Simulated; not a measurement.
# O4Cl4Ti4, r2SCAN: a self-consistent calculation at fixed positions

Program: an electronic-structure code (development build), plane waves with its own PAW datasets. The cell matches entry 1534961 of the Crystallography Open Database, at 1.015 times its volume per atom.

## Input

Lengths are in Å, energies in eV and positions fractional. Keys for the starting density, mixing and convergence are left out.

```yaml
crystal:
  lattice:
    - [3.80449546, 0.0, 0.0]
    - [0.0, 3.37741924, 0.0]
    - [0.0, 0.0, 16.16860325]
  atoms:
    - { symbol: O, position: [0.75, 0.75, 0.4723] }
    - { symbol: O, position: [0.75, 0.75, 0.9723] }
    - { symbol: O, position: [0.25, 0.25, 0.0277] }
    - { symbol: O, position: [0.25, 0.25, 0.5277] }
    - { symbol: Cl, position: [0.25, 0.25, 0.33402] }
    - { symbol: Cl, position: [0.25, 0.25, 0.83402] }
    - { symbol: Cl, position: [0.75, 0.75, 0.16598] }
    - { symbol: Cl, position: [0.75, 0.75, 0.66598] }
    - { symbol: Ti, position: [0.25, 0.75, 0.44034] }
    - { symbol: Ti, position: [0.25, 0.75, 0.94034] }
    - { symbol: Ti, position: [0.75, 0.25, 0.05966] }
    - { symbol: Ti, position: [0.75, 0.25, 0.55966] }
kpoints:
  mp_grid: { grid: [5, 5, 2], shift: [0.5, 0.5, 0.5] }
magnetization:
  spin_polarized: true
scf:
  occupations: { method: fermi_dirac, width: 0.0132 }
hamiltonian:
  pseudopotentials: { kind: paw }
  xc: r2scan
basis:
  ecutwfc: 500
```

## Result

- Free energy: -16646.8879 eV per cell, -1387.2407 eV per atom (its zero depends on the PAW datasets)
- Energy extrapolated to zero smearing: -16646.8878 eV per cell
- Valence electrons: 100
- k-points at the start of the run: 9
- Spin: collinear
- Total spin moment of the cell: about 4.0 μB

Electrons near each atom are the smooth valence density's integral over a sphere (radii in Å: O 0.95, Cl 1.28, Ti 1.40). The spheres may overlap, only waves up to 11 Å⁻¹ are summed, and the values aren't ionic charges. The spin moments are the program's own, from other spheres that don't overlap.

| Atom | Electrons | Spin moment, μB |
|---|---|---|
| O 1 | 5.79 | -0.01 |
| O 2 | 5.79 | -0.01 |
| O 3 | 5.79 | -0.01 |
| O 4 | 5.79 | -0.01 |
| Cl 5 | 6.28 | 0.01 |
| Cl 6 | 6.28 | 0.01 |
| Cl 7 | 6.28 | 0.01 |
| Cl 8 | 6.28 | 0.01 |
| Ti 9 | 11.23 | 0.70 |
| Ti 10 | 11.23 | 0.70 |
| Ti 11 | 11.23 | 0.70 |
| Ti 12 | 11.23 | 0.70 |

Long-wave Fourier components of the smooth valence density, as its integral over the cell times exp(-iG·r), in electrons:

| h k l | d, Å | Re | Im |
|---|---|---|---|
| 0 0 2 | 8.084 | 41.1 | 0.00 |
| 0 0 4 | 4.042 | 8.42 | 0.00 |
| 1 0 2 | 3.442 | 29.6 | 0.00 |
| 1 0 -2 | 3.442 | -29.6 | 0.00 |
| 0 1 2 | 3.116 | -13.4 | 0.00 |
| 0 1 -2 | 3.116 | 13.4 | 0.00 |
| 1 0 4 | 2.770 | 5.72 | 0.00 |
| 1 0 -4 | 2.770 | -5.72 | 0.00 |
| 0 0 6 | 2.695 | 3.78 | 0.00 |
| 0 1 4 | 2.592 | -45.1 | 0.00 |
| 0 1 -4 | 2.592 | 45.1 | 0.00 |
| 1 1 0 | 2.526 | -1.24 | 0.00 |
| 1 -1 0 | 2.526 | 1.24 | 0.00 |
| 1 1 2 | 2.411 | 7.78 | 0.00 |

This state isn't known to be the ground state.
